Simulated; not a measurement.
# MnZn7F16, r2SCAN +U: a self-consistent calculation at fixed positions

Program: an electronic-structure code (development build), plane waves with its own PAW datasets. The cell is a crystal's, with a point defect. It was generated, and needn't be a real material.

## Input

Lengths are in Å, energies in eV and positions fractional. Keys for the starting density, mixing and convergence are left out.

```yaml
crystal:
  lattice:
    - [4.71707128, 4.71707128, 0.0]
    - [-4.71707128, 4.71707128, 0.0]
    - [0.0, 0.0, 6.22653409]
  atoms:
    - { symbol: Mn, position: [0.0, 0.0, 0.0], spin: 3.0 }
    - { symbol: Zn, position: [0.0, 0.0, 0.5] }
    - { symbol: Zn, position: [0.5, 0.5, 0.0] }
    - { symbol: Zn, position: [0.5, 0.5, 0.5] }
    - { symbol: Zn, position: [0.5, 0.0, 0.25] }
    - { symbol: Zn, position: [0.5, 0.0, 0.75] }
    - { symbol: Zn, position: [0.0, 0.5, 0.25] }
    - { symbol: Zn, position: [0.0, 0.5, 0.75] }
    - { symbol: F, position: [0.318383271, 0.0, 0.0] }
    - { symbol: F, position: [0.304, 0.0, 0.5] }
    - { symbol: F, position: [0.804, 0.5, 0.0] }
    - { symbol: F, position: [0.804, 0.5, 0.5] }
    - { symbol: F, position: [0.681616729, 0.0, 0.0] }
    - { symbol: F, position: [0.696, 0.0, 0.5] }
    - { symbol: F, position: [0.196, 0.5, 0.0] }
    - { symbol: F, position: [0.196, 0.5, 0.5] }
    - { symbol: F, position: [0.5, 0.696, 0.25] }
    - { symbol: F, position: [0.5, 0.696, 0.75] }
    - { symbol: F, position: [0.0, 0.205250929, 0.261799655] }
    - { symbol: F, position: [0.0, 0.205250929, 0.738200345] }
    - { symbol: F, position: [0.5, 0.304, 0.25] }
    - { symbol: F, position: [0.5, 0.304, 0.75] }
    - { symbol: F, position: [0.0, 0.794749071, 0.261799655] }
    - { symbol: F, position: [0.0, 0.794749071, 0.738200345] }
kpoints:
  mp_grid: { grid: [3, 3, 3], shift: [0.0, 0.0, 0.5] }
magnetization:
  spin_polarized: true
scf:
  occupations: { method: fermi_dirac, width: 0.0277 }
hamiltonian:
  pseudopotentials: { kind: paw }
  xc: r2scan
  hubbard:
    projectors: all-electron-ortho-atomic
    sites: [{ species: Mn, l: d, u_eff: 4.56 }]
basis:
  ecutwfc: 500
total_charge: 2
```

## Result

- Free energy: -40162.8059 eV per cell, -1673.4502 eV per atom (its zero depends on the PAW datasets)
- Energy extrapolated to zero smearing: -40162.7916 eV per cell
- Valence electrons: 209
- k-points at the start of the run: 8
- Spin: collinear

Electrons near each atom are the smooth valence density's integral over a sphere (radii in Å: Mn 1.40, Zn 1.40, F 0.96). The spheres may overlap, only waves up to 11 Å⁻¹ are summed, and the values aren't ionic charges. The spin moments are the program's own, from other spheres that don't overlap.

| Atom | Electrons | Spin moment, μB |
|---|---|---|
| Mn 1 | 13.84 | 4.06 |
| Zn 2 | 11.55 | -0.07 |
| Zn 3 | 11.48 | -0.09 |
| Zn 4 | 11.47 | -0.10 |
| Zn 5 | 11.61 | -0.09 |
| Zn 6 | 11.61 | -0.09 |
| Zn 7 | 11.61 | -0.10 |
| Zn 8 | 11.61 | -0.10 |
| F 9 | 6.74 | -0.09 |
| F 10 | 6.73 | -0.06 |
| F 11 | 6.74 | -0.06 |
| F 12 | 6.73 | -0.09 |
| F 13 | 6.74 | -0.09 |
| F 14 | 6.73 | -0.06 |
| F 15 | 6.74 | -0.06 |
| F 16 | 6.73 | -0.09 |
| F 17 | 6.73 | -0.07 |
| F 18 | 6.73 | -0.07 |
| F 19 | 6.74 | -0.04 |
| F 20 | 6.74 | -0.04 |
| F 21 | 6.73 | -0.07 |
| F 22 | 6.73 | -0.07 |
| F 23 | 6.74 | -0.04 |
| F 24 | 6.74 | -0.04 |

Eigenvalues of the Hubbard occupation matrices (spin up; spin down):

- Mn 1 3d: 0.74 0.98 1.00 1.00 1.00; 0.02 0.02 0.02 0.07 0.07

Long-wave Fourier components of the smooth valence density, as its integral over the cell times exp(-iG·r), in electrons:

| h k l | d, Å | Re | Im |
|---|---|---|---|
| 0 1 0 | 6.671 | 1.04 | 0.00 |
| 1 0 0 | 6.671 | 1.45 | 0.00 |
| 0 0 1 | 6.226 | 0.49 | 0.00 |
| 1 1 0 | 4.717 | -0.14 | 0.00 |
| 1 -1 0 | 4.717 | -0.14 | 0.00 |
| 0 1 1 | 4.552 | 1.69 | 0.00 |
| 0 1 -1 | 4.552 | 1.69 | 0.00 |
| 1 0 1 | 4.552 | -0.64 | 0.00 |
| 1 0 -1 | 4.552 | -0.64 | 0.00 |
| 1 1 1 | 3.760 | 0.62 | 0.00 |
| 1 1 -1 | 3.760 | 0.62 | 0.00 |
| 1 -1 1 | 3.760 | 0.62 | 0.00 |
| 1 -1 -1 | 3.760 | 0.62 | 0.00 |
| 0 2 0 | 3.336 | 80.3 | 0.00 |

This state isn't known to be the ground state.
